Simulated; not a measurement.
# H2Se, a composed functional: a self-consistent calculation at fixed positions

Program: an electronic-structure code (development build), plane waves with its own PAW datasets. The cell is a known structure type with other elements put in, at an estimated volume. It was generated, and needn't be a real material.

## Input

Lengths are in Å, energies in eV and positions fractional. Keys for the starting density, mixing and convergence are left out.

```yaml
crystal:
  lattice:
    - [0.0, 3.030091, 3.030091]
    - [3.030091, 0.0, 3.030091]
    - [3.030091, 3.030091, 0.0]
  atoms:
    - { symbol: H, position: [0.25, 0.25, 0.25] }
    - { symbol: H, position: [0.75, 0.75, 0.75] }
    - { symbol: Se, position: [0.0, 0.0, 0.0] }
kpoints:
  mp_grid: { grid: [3, 3, 3], shift: [0, 0, 0] }
magnetization:
  spin_polarized: false
scf:
  occupations: { method: fermi_dirac, width: 0.0142 }
hamiltonian:
  pseudopotentials: { kind: paw }
  xc:
    exchange: pbe
    correlation: pbe
    exx: { coeff: 0.144, omega: 0.329 }
basis:
  ecutwfc: 420
```

## Result

The hybrid ran on the mesh above. Its free energy and density were then corrected to a 5×5×5 mesh, by adding the change that a PBE run showed between the two meshes.

- Free energy: -5496.9732 eV per cell, -1832.3244 eV per atom (its zero depends on the PAW datasets)
- Valence electrons: 18
- k-points at the start of the run: 4
- Spin: not polarised

Electrons near each atom are the smooth valence density's integral over a sphere (radii in Å: H 0.66, Se 1.40). The spheres may overlap, only waves up to 11 Å⁻¹ are summed, and the values aren't ionic charges.

| Atom | Electrons |
|---|---|
| H 1 | 0.38 |
| H 2 | 0.38 |
| Se 3 | 14.48 |

Long-wave Fourier components of the smooth valence density, as its integral over the cell times exp(-iG·r), in electrons:

| h k l | d, Å | Re | Im |
|---|---|---|---|
| 0 0 1 | 3.499 | 11.8 | 0.00 |
| 0 1 0 | 3.499 | 11.8 | 0.00 |
| 1 0 0 | 3.499 | 11.8 | 0.00 |
| 1 1 1 | 3.499 | 11.8 | 0.00 |
| 0 1 1 | 3.030 | 9.75 | 0.00 |
| 1 0 1 | 3.030 | 9.75 | 0.00 |
| 1 1 0 | 3.030 | 9.75 | 0.00 |
| 0 1 -1 | 2.143 | 8.91 | 0.00 |
| 1 0 -1 | 2.143 | 8.91 | 0.00 |
| 1 1 2 | 2.143 | 8.91 | 0.00 |
| 1 2 1 | 2.143 | 8.91 | 0.00 |
| 1 -1 0 | 2.143 | 8.91 | 0.00 |
| 2 1 1 | 2.143 | 8.91 | 0.00 |
| 1 1 -1 | 1.827 | 7.09 | 0.00 |

This state isn't known to be the ground state.
